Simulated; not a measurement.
# Mn2Sn2O6, r2SCAN: a self-consistent calculation at fixed positions

Program: an electronic-structure code (development build), plane waves with its own PAW datasets. The cell is a slab in vacuum. It was generated, and needn't be a real material.

## Input

Lengths are in Å, energies in eV and positions fractional. Keys for the starting density, mixing and convergence are left out.

```yaml
crystal:
  lattice:
    - [5.990374, 0.0, 0.0]
    - [0.144474, -5.713042, 0.0]
    - [0.0, 0.0, 19.50027168]
  atoms:
    - { symbol: Mn, position: [0.78014, 0.002547, 0.5466591] }
    - { symbol: Mn, position: [0.810463, 0.483401, 0.45773784] }
    - { symbol: Sn, position: [0.335944, 0.999705, 0.46830122] }
    - { symbol: Sn, position: [0.242458, 0.49262, 0.54095923] }
    - { symbol: O, position: [0.416803, 0.175313, 0.55953803] }
    - { symbol: O, position: [0.660531, 0.132543, 0.43589136] }
    - { symbol: O, position: [0.521807, 0.704015, 0.50932612] }
    - { symbol: O, position: [0.156392, 0.346139, 0.44617826] }
    - { symbol: O, position: [0.919689, 0.363569, 0.56410864] }
    - { symbol: O, position: [0.047041, 0.802713, 0.49799118] }
kpoints:
  mp_grid: { grid: [3, 3, 1], shift: [0.0, 0.5, 0.0] }
magnetization:
  spin_polarized: false
scf:
  occupations: { method: fermi_dirac }
  lower_state_search: "off"
hamiltonian:
  pseudopotentials: { kind: paw }
  xc: r2scan
efield:
  axis: 3
  dipole_correction: true
basis:
  ecutwfc: 500
```

## Result

- Free energy: -23284.3955 eV per cell, -2328.4395 eV per atom (its zero depends on the PAW datasets)
- Energy extrapolated to zero smearing: -23284.1666 eV per cell
- Valence electrons: 94
- k-points at the start of the run: 5
- Spin: not polarised

Electrons near each atom are the smooth valence density's integral over a sphere (radii in Å: Mn 1.40, Sn 1.40, O 0.95). The spheres may overlap, only waves up to 11 Å⁻¹ are summed, and the values aren't ionic charges.

| Atom | Electrons |
|---|---|
| Mn 1 | 13.77 |
| Mn 2 | 13.78 |
| Sn 3 | 12.21 |
| Sn 4 | 12.28 |
| O 5 | 5.63 |
| O 6 | 5.48 |
| O 7 | 5.60 |
| O 8 | 5.60 |
| O 9 | 5.51 |
| O 10 | 5.59 |

Long-wave Fourier components of the smooth valence density, as its integral over the cell times exp(-iG·r), in electrons:

| h k l | d, Å | Re | Im |
|---|---|---|---|
| 0 0 1 | 19.500 | -89.4 | 1.63 |
| 0 0 2 | 9.750 | 76.4 | -2.88 |
| 0 0 3 | 6.500 | -57.5 | 3.46 |
| 1 0 0 | 5.989 | 1.96 | 2.86 |
| 1 0 1 | 5.725 | -1.18 | -1.81 |
| 1 0 -1 | 5.725 | -2.44 | -2.98 |
| 0 1 0 | 5.713 | -0.23 | -9.88 |
| 0 1 1 | 5.483 | 0.12 | 9.29 |
| 0 1 -1 | 5.483 | 0.25 | 7.45 |
| 1 0 2 | 5.103 | 0.29 | 0.12 |
| 1 0 -2 | 5.103 | 2.49 | 2.04 |
| 0 1 2 | 4.929 | 0.15 | -6.10 |
| 0 1 -2 | 4.929 | -0.27 | -2.32 |
| 0 0 4 | 4.875 | 36.2 | -3.29 |

This state isn't known to be the ground state.
